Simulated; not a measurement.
# AlAs, r2SCAN with spin-orbit coupling: a self-consistent calculation at fixed positions

Program: an electronic-structure code (development build), plane waves with its own PAW datasets. The cell matches entry 9008830 of the Crystallography Open Database, at 1.011 times its volume per atom.

## Input

Lengths are in Å, energies in eV and positions fractional. Keys for the starting density, mixing and convergence are left out.

```yaml
crystal:
  lattice:
    - [0.0, 2.820359, 2.820359]
    - [2.820359, 0.0, 2.820359]
    - [2.820359, 2.820359, 0.0]
  atoms:
    - { symbol: Al, position: [0.0, 0.0, 0.0] }
    - { symbol: As, position: [0.25, 0.25, 0.25] }
kpoints:
  mp_grid: { grid: [6, 6, 6], shift: [0.0, 0.0, 0.0] }
magnetization:
  noncollinear: true
  spin_orbit: true
scf:
  occupations: { method: methfessel_paxton, width: 0.0375 }
hamiltonian:
  pseudopotentials: { kind: paw_fr }
  xc: r2scan
basis:
  ecutwfc: 500
```

## Result

- Free energy: -5403.0756 eV per cell, -2701.5378 eV per atom (its zero depends on the PAW datasets)
- Energy extrapolated to zero smearing: -5403.0756 eV per cell
- Valence electrons: 18
- k-points at the start of the run: 16
- Spin: spinor wavefunctions, with every site's spin moment under 0.01 μB

Electrons near each atom are the smooth valence density's integral over a sphere (radii in Å: Al 1.40, As 1.40). The spheres may overlap, only waves up to 11 Å⁻¹ are summed, and the values aren't ionic charges.

| Atom | Electrons |
|---|---|
| Al 1 | 2.21 |
| As 2 | 14.38 |

Long-wave Fourier components of the smooth valence density, as its integral over the cell times exp(-iG·r), in electrons:

| h k l | d, Å | Re | Im |
|---|---|---|---|
| 0 0 1 | 3.257 | 0.64 | -10.7 |
| 0 1 0 | 3.257 | 0.64 | -10.7 |
| 1 0 0 | 3.257 | 0.64 | -10.7 |
| 1 1 1 | 3.257 | 0.64 | 10.7 |
| 0 1 1 | 2.820 | -9.35 | 0.00 |
| 1 0 1 | 2.820 | -9.35 | 0.00 |
| 1 1 0 | 2.820 | -9.35 | 0.00 |
| 0 1 -1 | 1.994 | 6.98 | 0.00 |
| 1 0 -1 | 1.994 | 6.98 | 0.00 |
| 1 1 2 | 1.994 | 6.98 | 0.00 |
| 1 -1 0 | 1.994 | 6.98 | 0.00 |
| 1 2 1 | 1.994 | 6.98 | 0.00 |
| 2 1 1 | 1.994 | 6.98 | 0.00 |
| 0 1 2 | 1.701 | -0.20 | 5.86 |

This state isn't known to be the ground state.
